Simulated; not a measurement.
# SnCoS4Cu2, a composed functional: a self-consistent calculation at fixed positions

Program: an electronic-structure code (development build), plane waves with its own PAW datasets. The cell is strained, with displaced atoms. It was generated, and needn't be a real material.

## Input

Lengths are in Å, energies in eV and positions fractional. Keys for the starting density, mixing and convergence are left out.

```yaml
crystal:
  lattice:
    - [0.060895, 5.38118, 0.002659]
    - [5.257731, 0.060895, 0.027392]
    - [2.631926, 2.718379, -5.447999]
  atoms:
    - { symbol: Sn, position: [0.507075, 0.493799, 0.999589] }
    - { symbol: Co, position: [0.992967, 0.001025, 0.005336] }
    - { symbol: S, position: [0.368174, 0.374722, 0.739512] }
    - { symbol: S, position: [0.614231, 0.111635, 0.274218] }
    - { symbol: S, position: [0.891644, 0.891987, 0.73843] }
    - { symbol: S, position: [0.114578, 0.629224, 0.269701] }
    - { symbol: Cu, position: [0.751077, 0.247147, 0.506855] }
    - { symbol: Cu, position: [0.245089, 0.743108, 0.502684] }
kpoints:
  mp_grid: { grid: [4, 4, 4], shift: [0.0, 0.0, 0.0] }
magnetization:
  spin_polarized: false
scf:
  occupations: { method: fermi_dirac, width: 0.0389 }
  lower_state_search: "off"
hamiltonian:
  pseudopotentials: { kind: paw }
  xc:
    exchange: { pbe: { weight: 1.0, kappa: 0.857, mu: 0.2421 } }
    correlation: lda
basis:
  ecutwfc: 420
```

## Result

- Free energy: -28296.3855 eV per cell, -3537.0482 eV per atom (its zero depends on the PAW datasets)
- Energy extrapolated to zero smearing: -28296.3629 eV per cell
- Valence electrons: 93
- k-points at the start of the run: 36
- Spin: not polarised

Electrons near each atom are the smooth valence density's integral over a sphere (radii in Å: Sn 1.40, Co 1.39, S 1.32, Cu 1.40). The spheres may overlap, only waves up to 11 Å⁻¹ are summed, and the values aren't ionic charges.

| Atom | Electrons |
|---|---|
| Sn 1 | 12.44 |
| Co 2 | 16.60 |
| S 3 | 5.52 |
| S 4 | 5.53 |
| S 5 | 5.52 |
| S 6 | 5.52 |
| Cu 7 | 18.84 |
| Cu 8 | 18.94 |

Long-wave Fourier components of the smooth valence density, as its integral over the cell times exp(-iG·r), in electrons:

| h k l | d, Å | Re | Im |
|---|---|---|---|
| 0 0 1 | 5.463 | -9.85 | 0.62 |
| 1 0 0 | 4.828 | 5.15 | 0.67 |
| 1 0 1 | 4.825 | 3.50 | 0.99 |
| 0 1 0 | 4.756 | 4.31 | -0.53 |
| 0 1 1 | 4.718 | 5.50 | -0.99 |
| 1 1 1 | 3.804 | -8.31 | -0.58 |
| 1 -1 0 | 3.718 | -8.44 | 0.39 |
| 1 1 0 | 3.133 | 50.9 | 13.1 |
| 1 1 2 | 3.110 | 50.1 | -12.1 |
| 1 -1 1 | 3.083 | 50.6 | 9.24 |
| 1 -1 -1 | 3.064 | 51.0 | -10.3 |
| 1 0 -1 | 3.017 | 4.10 | 1.06 |
| 1 0 2 | 3.015 | 5.49 | 0.12 |
| 0 1 -1 | 3.008 | 4.00 | 0.08 |

This state isn't known to be the ground state.
